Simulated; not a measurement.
# Gd4Rb2Cu2S8Be, PBE: a self-consistent calculation at fixed positions

Program: an electronic-structure code (development build), plane waves with its own PAW datasets. The cell is a crystal's, with a point defect. It was generated, and needn't be a real material.

## Input

Lengths are in Å, energies in eV and positions fractional. Keys for the starting density, mixing and convergence are left out.

```yaml
crystal:
  lattice:
    - [3.981894, 3.9e-05, -0.004495]
    - [1.99088, -6.834965, -0.01092]
    - [0.015514, -0.017479, -13.823184]
  atoms:
    - { symbol: Gd, position: [0.363757, 0.273987, 0.938966] }
    - { symbol: Gd, position: [0.649226, 0.732571, 0.443015] }
    - { symbol: Gd, position: [0.635651, 0.730783, 0.063624] }
    - { symbol: Gd, position: [0.370071, 0.266722, 0.564405] }
    - { symbol: Rb, position: [0.111995, 0.783896, 0.74562] }
    - { symbol: Rb, position: [0.911702, 0.210657, 0.249249] }
    - { symbol: Cu, position: [0.840913, 0.32076, 0.751094] }
    - { symbol: Cu, position: [0.161338, 0.663634, 0.252032] }
    - { symbol: S, position: [0.434013, 0.142327, 0.749215] }
    - { symbol: S, position: [0.57979, 0.848614, 0.248874] }
    - { symbol: S, position: [0.272948, 0.46967, 0.38836] }
    - { symbol: S, position: [0.740163, 0.51944, 0.888145] }
    - { symbol: S, position: [0.728928, 0.521495, 0.612216] }
    - { symbol: S, position: [0.271161, 0.4746, 0.108843] }
    - { symbol: S, position: [0.981816, 0.991902, 0.000116] }
    - { symbol: S, position: [0.991864, 0.004292, 0.498368] }
    - { symbol: Be, position: [0.48318, 0.028539, 0.341324] }
kpoints:
  mp_grid: { grid: [5, 3, 2], shift: [0.0, 0.0, 0.5] }
magnetization:
  spin_polarized: false
scf:
  occupations: { method: fermi_dirac }
  lower_state_search: "off"
hamiltonian:
  pseudopotentials: { kind: paw }
  xc: pbe
basis:
  ecutwfc: 420
```

## Result

- Free energy: -64417.0538 eV per cell, -3789.2385 eV per atom (its zero depends on the PAW datasets)
- Energy extrapolated to zero smearing: -64415.3953 eV per cell
- Valence electrons: 178
- k-points at the start of the run: 15
- Spin: not polarised

Electrons near each atom are the smooth valence density's integral over a sphere (radii in Å: Gd 1.40, Rb 1.40, Cu 1.40, S 1.32, Be 1.31). The spheres may overlap, only waves up to 11 Å⁻¹ are summed, and the values aren't ionic charges.

| Atom | Electrons |
|---|---|
| Gd 1 | 15.86 |
| Gd 2 | 15.96 |
| Gd 3 | 15.89 |
| Gd 4 | 15.89 |
| Rb 5 | 7.50 |
| Rb 6 | 7.54 |
| Cu 7 | 18.71 |
| Cu 8 | 18.69 |
| S 9 | 5.45 |
| S 10 | 5.70 |
| S 11 | 5.41 |
| S 12 | 5.44 |
| S 13 | 5.45 |
| S 14 | 5.44 |
| S 15 | 5.33 |
| S 16 | 5.31 |
| Be 17 | 2.27 |

Long-wave Fourier components of the smooth valence density, as its integral over the cell times exp(-iG·r), in electrons:

| h k l | d, Å | Re | Im |
|---|---|---|---|
| 0 0 1 | 13.823 | -1.33 | -0.96 |
| 0 0 2 | 6.912 | -2.36 | 0.22 |
| 0 1 0 | 6.835 | -23.6 | -1.17 |
| 0 1 1 | 6.133 | 44.2 | -0.21 |
| 0 1 -1 | 6.121 | -47.3 | -0.18 |
| 0 1 2 | 4.866 | 9.04 | 1.85 |
| 0 1 -2 | 4.854 | 7.41 | 0.83 |
| 0 0 3 | 4.608 | 1.31 | -0.14 |
| 0 1 3 | 3.825 | 20.6 | -2.75 |
| 1 0 0 | 3.823 | -8.49 | 1.05 |
| 1 1 0 | 3.823 | -10.7 | 2.34 |
| 0 1 -3 | 3.816 | -19.8 | 1.28 |
| 1 1 1 | 3.687 | 14.2 | 2.15 |
| 1 0 1 | 3.686 | -12.2 | -0.73 |

This state isn't known to be the ground state.
